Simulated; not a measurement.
# Bi4Ba4Mn4, PBE: a self-consistent calculation at fixed positions

Program: an electronic-structure code (development build), plane waves with its own PAW datasets. The cell is a known structure type with other elements put in, at an estimated volume. It was generated, and needn't be a real material.

## Input

Lengths are in Å, energies in eV and positions fractional. Keys for the starting density, mixing and convergence are left out.

```yaml
crystal:
  lattice:
    - [0.0, 8.43380462, 0.0]
    - [-2.43463167, 4.21690231, 8.99137602]
    - [2.43463167, 4.21690231, 8.99137602]
  atoms:
    - { symbol: Bi, position: [0.45835, 0.87505, 0.87495] }
    - { symbol: Bi, position: [0.95835, 0.37505, 0.37495] }
    - { symbol: Bi, position: [0.04165, 0.62505, 0.62495] }
    - { symbol: Bi, position: [0.54165, 0.12505, 0.12495] }
    - { symbol: Ba, position: [0.20835, 0.12505, 0.12495] }
    - { symbol: Ba, position: [0.70835, 0.62505, 0.62495] }
    - { symbol: Ba, position: [0.29165, 0.37505, 0.37495] }
    - { symbol: Ba, position: [0.79165, 0.87505, 0.87495] }
    - { symbol: Mn, position: [0.0, 0.0, 0.0] }
    - { symbol: Mn, position: [0.5, 0.5, 0.5] }
    - { symbol: Mn, position: [0.25, 0.75, 0.75] }
    - { symbol: Mn, position: [0.75, 0.25, 0.25] }
kpoints:
  mp_grid: { grid: [3, 4, 4], shift: [0.0, 0.0, 0.0] }
magnetization:
  spin_polarized: false
scf:
  occupations: { method: fermi_dirac }
hamiltonian:
  pseudopotentials: { kind: paw }
  xc: pbe
basis:
  ecutwfc: 420
```

## Result

- Free energy: -88956.0148 eV per cell, -7413.0012 eV per atom (its zero depends on the PAW datasets)
- Energy extrapolated to zero smearing: -88955.2390 eV per cell
- Valence electrons: 160
- k-points at the start of the run: 17
- Spin: not polarised

Electrons near each atom are the smooth valence density's integral over a sphere (radii in Å: Bi 1.40, Ba 1.40, Mn 1.40). The spheres may overlap, only waves up to 11 Å⁻¹ are summed, and the values aren't ionic charges.

| Atom | Electrons |
|---|---|
| Bi 1 | 13.06 |
| Bi 2 | 13.06 |
| Bi 3 | 13.06 |
| Bi 4 | 13.06 |
| Ba 5 | 7.65 |
| Ba 6 | 7.65 |
| Ba 7 | 7.65 |
| Ba 8 | 7.65 |
| Mn 9 | 13.85 |
| Mn 10 | 13.85 |
| Mn 11 | 13.85 |
| Mn 12 | 13.85 |

Long-wave Fourier components of the smooth valence density, as its integral over the cell times exp(-iG·r), in electrons:

| h k l | d, Å | Re | Im |
|---|---|---|---|
| 0 2 2 | 4.496 | -17.9 | 0.00 |
| 1 0 1 | 4.217 | 16.8 | -0.01 |
| 1 1 0 | 4.217 | 16.8 | 0.01 |
| 2 1 1 | 4.217 | 16.8 | 0.00 |
| 1 0 -1 | 3.818 | -17.0 | 0.01 |
| 1 1 2 | 3.818 | 17.0 | 0.01 |
| 1 2 1 | 3.818 | 17.0 | -0.01 |
| 1 -1 0 | 3.818 | -17.0 | -0.01 |
| 2 0 0 | 3.818 | 17.0 | 0.00 |
| 2 2 2 | 3.818 | -17.0 | 0.00 |
| 1 2 3 | 3.076 | 65.4 | 0.01 |
| 1 3 2 | 3.076 | 65.4 | -0.01 |
| 1 -2 -1 | 3.076 | 65.4 | 0.01 |
| 1 -1 -2 | 3.076 | 65.4 | -0.01 |

This state isn't known to be the ground state.
